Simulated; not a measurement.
# F6KYCs2, HSE06: a self-consistent calculation at fixed positions

Program: an electronic-structure code (development build), plane waves with its own PAW datasets. The cell is strained, with displaced atoms. It was generated, and needn't be a real material.

## Input

Lengths are in Å, energies in eV and positions fractional. Keys for the starting density, mixing and convergence are left out.

```yaml
crystal:
  lattice:
    - [0.202429, 4.606985, 4.827782]
    - [4.650351, 0.221373, 4.808838]
    - [4.801925, 4.739615, 0.069799]
  atoms:
    - { symbol: F, position: [0.77649, 0.213473, 0.228006] }
    - { symbol: F, position: [0.232778, 0.775255, 0.234305] }
    - { symbol: F, position: [0.223395, 0.786198, 0.769885] }
    - { symbol: F, position: [0.771394, 0.228481, 0.774418] }
    - { symbol: F, position: [0.212096, 0.235754, 0.771808] }
    - { symbol: F, position: [0.772288, 0.773835, 0.221722] }
    - { symbol: K, position: [0.49846, 0.500407, 0.509817] }
    - { symbol: "Y", position: [0.003319, 0.996256, 0.010724] }
    - { symbol: Cs, position: [0.239288, 0.260762, 0.253982] }
    - { symbol: Cs, position: [0.754744, 0.741074, 0.751631] }
kpoints:
  mp_grid: { grid: [2, 2, 2], shift: [0, 0, 0] }
magnetization:
  spin_polarized: false
scf:
  occupations: { method: cold, width: 0.0223 }
hamiltonian:
  pseudopotentials: { kind: paw }
  xc: hse06
total_charge: -1
basis:
  ecutwfc: 420
```

## Result

The hybrid ran on the mesh above. Its free energy and density were then corrected to a 4×4×4 mesh, by adding the change that a PBE run showed between the two meshes.

- Free energy: -21596.6407 eV per cell, -2159.6641 eV per atom (its zero depends on the PAW datasets)
- Valence electrons: 81
- k-points at the start of the run: 8
- Spin: not polarised

Electrons near each atom are the smooth valence density's integral over a sphere (radii in Å: F 0.96, K 1.40, Y 1.40, Cs 1.40). The spheres may overlap, only waves up to 11 Å⁻¹ are summed, and the values aren't ionic charges.

| Atom | Electrons |
|---|---|
| F 1 | 6.80 |
| F 2 | 6.78 |
| F 3 | 6.78 |
| F 4 | 6.77 |
| F 5 | 6.77 |
| F 6 | 6.76 |
| K 7 | 7.93 |
| Y 8 | 9.39 |
| Cs 9 | 6.74 |
| Cs 10 | 6.74 |

Long-wave Fourier components of the smooth valence density, as its integral over the cell times exp(-iG·r), in electrons:

| h k l | d, Å | Re | Im |
|---|---|---|---|
| 1 1 1 | 5.567 | 7.18 | -0.08 |
| 0 0 1 | 5.460 | 6.41 | -0.08 |
| 1 0 0 | 5.244 | 7.81 | -0.12 |
| 0 1 0 | 5.215 | 6.71 | 0.14 |
| 1 1 0 | 4.783 | 17.0 | -0.62 |
| 0 1 1 | 4.614 | 17.2 | -1.23 |
| 1 0 1 | 4.552 | 16.7 | 0.49 |
| 1 1 2 | 3.373 | 7.93 | -0.13 |
| 1 2 1 | 3.337 | 8.29 | -1.58 |
| 2 1 1 | 3.328 | 7.85 | -0.78 |
| 1 0 -1 | 3.305 | 7.94 | 0.84 |
| 0 1 -1 | 3.267 | 7.35 | 1.25 |
| 1 -1 0 | 3.123 | 7.03 | 0.90 |
| 2 2 1 | 2.906 | -1.29 | -0.39 |

This state isn't known to be the ground state.
